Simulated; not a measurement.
# O2Cl2Ti2, a composed functional +U: a self-consistent calculation at fixed positions

Program: an electronic-structure code (development build), plane waves with its own PAW datasets. The cell matches entry 1534961 of the Crystallography Open Database, at 1.040 times its volume per atom.

## Input

Lengths are in Å, energies in eV and positions fractional. Keys for the starting density, mixing and convergence are left out.

```yaml
crystal:
  lattice:
    - [3.83627216, 0.0, 0.0]
    - [0.0, 3.40562883, 0.0]
    - [0.0, 0.0, 8.15182502]
  atoms:
    - { symbol: O, position: [0.75, 0.75, 0.9446] }
    - { symbol: O, position: [0.25, 0.25, 0.0554] }
    - { symbol: Cl, position: [0.25, 0.25, 0.66804] }
    - { symbol: Cl, position: [0.75, 0.75, 0.33196] }
    - { symbol: Ti, position: [0.25, 0.75, 0.88068] }
    - { symbol: Ti, position: [0.75, 0.25, 0.11932] }
kpoints:
  mp_grid: { grid: [5, 5, 3], shift: [0.0, 0.5, 0.5] }
magnetization:
  spin_polarized: true
scf:
  occupations: { method: gaussian, width: 0.1992 }
hamiltonian:
  pseudopotentials: { kind: paw }
  xc:
    exchange: { pbe: { weight: 1.0, kappa: 0.724, mu: 0.1727 } }
    correlation: { pbe: 1.0 }
  hubbard:
    projectors: atomic
    sites:
      - { species: Ti, l: d, u_eff: 5.43 }
      - { species: O, l: p, u_eff: 6.02 }
basis:
  ecutwfc: 420
```

## Result

- Free energy: -8231.8399 eV per cell, -1371.9733 eV per atom (its zero depends on the PAW datasets)
- Energy extrapolated to zero smearing: -8231.8399 eV per cell
- Valence electrons: 50
- k-points at the start of the run: 18
- Spin: collinear
- Total spin moment of the cell: about 2.0 μB

Electrons near each atom are the smooth valence density's integral over a sphere (radii in Å: O 0.95, Cl 1.28, Ti 1.40). The spheres may overlap, only waves up to 11 Å⁻¹ are summed, and the values aren't ionic charges. The spin moments are the program's own, from other spheres that don't overlap.

| Atom | Electrons | Spin moment, μB |
|---|---|---|
| O 1 | 5.85 | -0.03 |
| O 2 | 5.85 | -0.03 |
| Cl 3 | 6.27 | -0.01 |
| Cl 4 | 6.27 | -0.01 |
| Ti 5 | 11.05 | 0.72 |
| Ti 6 | 11.05 | 0.72 |

Long-wave Fourier components of the smooth valence density, as its integral over the cell times exp(-iG·r), in electrons:

| h k l | d, Å | Re | Im |
|---|---|---|---|
| 0 0 1 | 8.152 | 20.6 | 0.00 |
| 0 0 2 | 4.076 | 4.29 | 0.00 |
| 1 0 1 | 3.471 | 14.7 | 0.00 |
| 1 0 -1 | 3.471 | -14.7 | 0.00 |
| 0 1 1 | 3.142 | -6.63 | 0.00 |
| 0 1 -1 | 3.142 | 6.63 | 0.00 |
| 1 0 2 | 2.793 | 2.64 | 0.00 |
| 1 0 -2 | 2.793 | -2.64 | 0.00 |
| 0 0 3 | 2.717 | 2.10 | 0.00 |
| 0 1 2 | 2.613 | -22.7 | 0.00 |
| 0 1 -2 | 2.613 | 22.7 | 0.00 |
| 1 1 0 | 2.547 | -0.89 | 0.00 |
| 1 -1 0 | 2.547 | 0.89 | 0.00 |
| 1 1 1 | 2.431 | 3.78 | 0.00 |

This state isn't known to be the ground state.
